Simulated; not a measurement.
# Nb2Nd2F8, PBE: a self-consistent calculation at fixed positions

Program: an electronic-structure code (development build), plane waves with its own PAW datasets. The cell is a known structure type with other elements put in, then strained and with its atoms displaced. It was generated, and needn't be a real material.

## Input

Lengths are in Å, energies in eV and positions fractional. Keys for the starting density, mixing and convergence are left out.

```yaml
crystal:
  lattice:
    - [0.409013, 5.340437, -0.049542]
    - [5.797106, -0.024475, 0.053933]
    - [2.638432, -2.623574, -5.861404]
  atoms:
    - { symbol: Nb, position: [0.84501, 0.41917, 0.703286] }
    - { symbol: Nb, position: [0.163321, 0.59677, 0.28298] }
    - { symbol: Nd, position: [0.389335, 0.870696, 0.756533] }
    - { symbol: Nd, position: [0.623655, 0.117754, 0.236299] }
    - { symbol: F, position: [0.215871, 0.141002, 0.901749] }
    - { symbol: F, position: [0.71832, 0.450488, 0.909964] }
    - { symbol: F, position: [0.787764, 0.863352, 0.078626] }
    - { symbol: F, position: [0.293267, 0.542492, 0.094337] }
    - { symbol: F, position: [0.994493, 0.690215, 0.594546] }
    - { symbol: F, position: [0.600206, 0.215718, 0.586373] }
    - { symbol: F, position: [0.030836, 0.282005, 0.457564] }
    - { symbol: F, position: [0.411138, 0.768385, 0.44979] }
kpoints:
  mp_grid: { grid: [4, 4, 3], shift: [0.5, 0.5, 0.5] }
magnetization:
  spin_polarized: false
scf:
  occupations: { method: fermi_dirac }
  lower_state_search: "off"
hamiltonian:
  pseudopotentials: { kind: paw }
  xc: pbe
basis:
  ecutwfc: 420
```

## Result

- Free energy: -30234.1782 eV per cell, -2519.5148 eV per atom (its zero depends on the PAW datasets)
- Energy extrapolated to zero smearing: -30233.3809 eV per cell
- Valence electrons: 110
- k-points at the start of the run: 24
- Spin: not polarised

Electrons near each atom are the smooth valence density's integral over a sphere (radii in Å: Nb 1.40, Nd 1.40, F 0.96). The spheres may overlap, only waves up to 11 Å⁻¹ are summed, and the values aren't ionic charges.

| Atom | Electrons |
|---|---|
| Nb 1 | 12.15 |
| Nb 2 | 11.94 |
| Nd 3 | 11.59 |
| Nd 4 | 11.56 |
| F 5 | 6.73 |
| F 6 | 6.82 |
| F 7 | 6.74 |
| F 8 | 6.85 |
| F 9 | 6.82 |
| F 10 | 6.76 |
| F 11 | 6.73 |
| F 12 | 6.76 |

Long-wave Fourier components of the smooth valence density, as its integral over the cell times exp(-iG·r), in electrons:

| h k l | d, Å | Re | Im |
|---|---|---|---|
| 0 0 1 | 5.912 | -5.45 | 3.55 |
| 0 1 0 | 5.235 | -7.80 | 0.79 |
| 0 1 1 | 5.153 | 6.57 | -0.42 |
| 1 0 0 | 4.904 | -2.39 | -0.24 |
| 1 0 -1 | 4.832 | 0.87 | 0.27 |
| 1 1 0 | 4.073 | -2.29 | -0.01 |
| 1 -1 -1 | 3.789 | -3.59 | 0.23 |
| 1 1 1 | 3.356 | 30.0 | 0.39 |
| 1 1 -1 | 3.353 | -32.6 | 4.62 |
| 0 1 -1 | 3.287 | -1.60 | 0.93 |
| 1 -1 0 | 3.230 | -27.6 | 1.86 |
| 0 1 2 | 3.226 | 4.04 | 0.22 |
| 1 0 1 | 3.202 | -9.48 | 2.03 |
| 1 -1 -2 | 3.151 | 25.7 | -1.00 |

This state isn't known to be the ground state.
